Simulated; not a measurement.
# N5Cd3, PBE: a self-consistent calculation at fixed positions

Program: an electronic-structure code (development build), plane waves with its own PAW datasets. The cell is a known structure type with other elements put in, then strained and with its atoms displaced. It was generated, and needn't be a real material.

## Input

Lengths are in Å, energies in eV and positions fractional. Keys for the starting density, mixing and convergence are left out.

```yaml
crystal:
  lattice:
    - [0.003918, 2.738267, -0.024581]
    - [-0.00188, -0.041392, 4.658603]
    - [6.858984, 1.39948, -2.344342]
  atoms:
    - { symbol: "N", position: [0.079212, 0.956385, 0.779601] }
    - { symbol: "N", position: [0.901675, 0.185848, 0.200442] }
    - { symbol: "N", position: [0.515, 0.511142, 0.990786] }
    - { symbol: Cd, position: [0.680286, 0.76961, 0.651022] }
    - { symbol: Cd, position: [0.321161, 0.113191, 0.361868] }
    - { symbol: Cd, position: [0.0127, 0.321113, 0.012617] }
    - { symbol: "N", position: [0.774311, 0.963906, 0.456158] }
    - { symbol: "N", position: [0.234815, 0.478181, 0.533227] }
kpoints:
  mp_grid: { grid: [7, 4, 3], shift: [0.5, 0.0, 0.0] }
magnetization:
  spin_polarized: false
scf:
  occupations: { method: fermi_dirac }
  lower_state_search: "off"
hamiltonian:
  pseudopotentials: { kind: paw }
  xc: pbe
basis:
  ecutwfc: 420
```

## Result

- Free energy: -26648.5273 eV per cell, -3331.0659 eV per atom (its zero depends on the PAW datasets)
- Energy extrapolated to zero smearing: -26648.4283 eV per cell
- Valence electrons: 85
- k-points at the start of the run: 43
- Spin: not polarised

Electrons near each atom are the smooth valence density's integral over a sphere (radii in Å: N 1.02, Cd 1.40). The spheres may overlap, only waves up to 11 Å⁻¹ are summed, and the values aren't ionic charges.

| Atom | Electrons |
|---|---|
| N 1 | 5.49 |
| N 2 | 5.39 |
| N 3 | 5.48 |
| Cd 4 | 21.08 |
| Cd 5 | 21.16 |
| Cd 6 | 21.44 |
| N 7 | 5.33 |
| N 8 | 5.19 |

Long-wave Fourier components of the smooth valence density, as its integral over the cell times exp(-iG·r), in electrons:

| h k l | d, Å | Re | Im |
|---|---|---|---|
| 0 0 1 | 6.856 | -6.34 | -0.41 |
| 0 1 -1 | 4.412 | 7.85 | -11.0 |
| 0 1 0 | 4.410 | 8.67 | -11.1 |
| 0 0 2 | 3.428 | 10.9 | -1.69 |
| 0 1 -2 | 3.264 | -33.7 | -26.2 |
| 0 1 1 | 3.261 | -39.2 | -21.6 |
| 1 0 1 | 2.686 | 3.22 | -0.82 |
| 1 0 0 | 2.683 | 4.69 | -0.29 |
| 1 -1 1 | 2.379 | -17.0 | 17.1 |
| 0 1 -3 | 2.364 | 5.64 | 4.62 |
| 0 1 2 | 2.362 | 0.92 | -0.24 |
| 1 0 2 | 2.352 | 24.8 | -4.98 |
| 1 0 -1 | 2.346 | 26.0 | 1.24 |
| 1 1 0 | 2.342 | -19.1 | -14.3 |

This state isn't known to be the ground state.
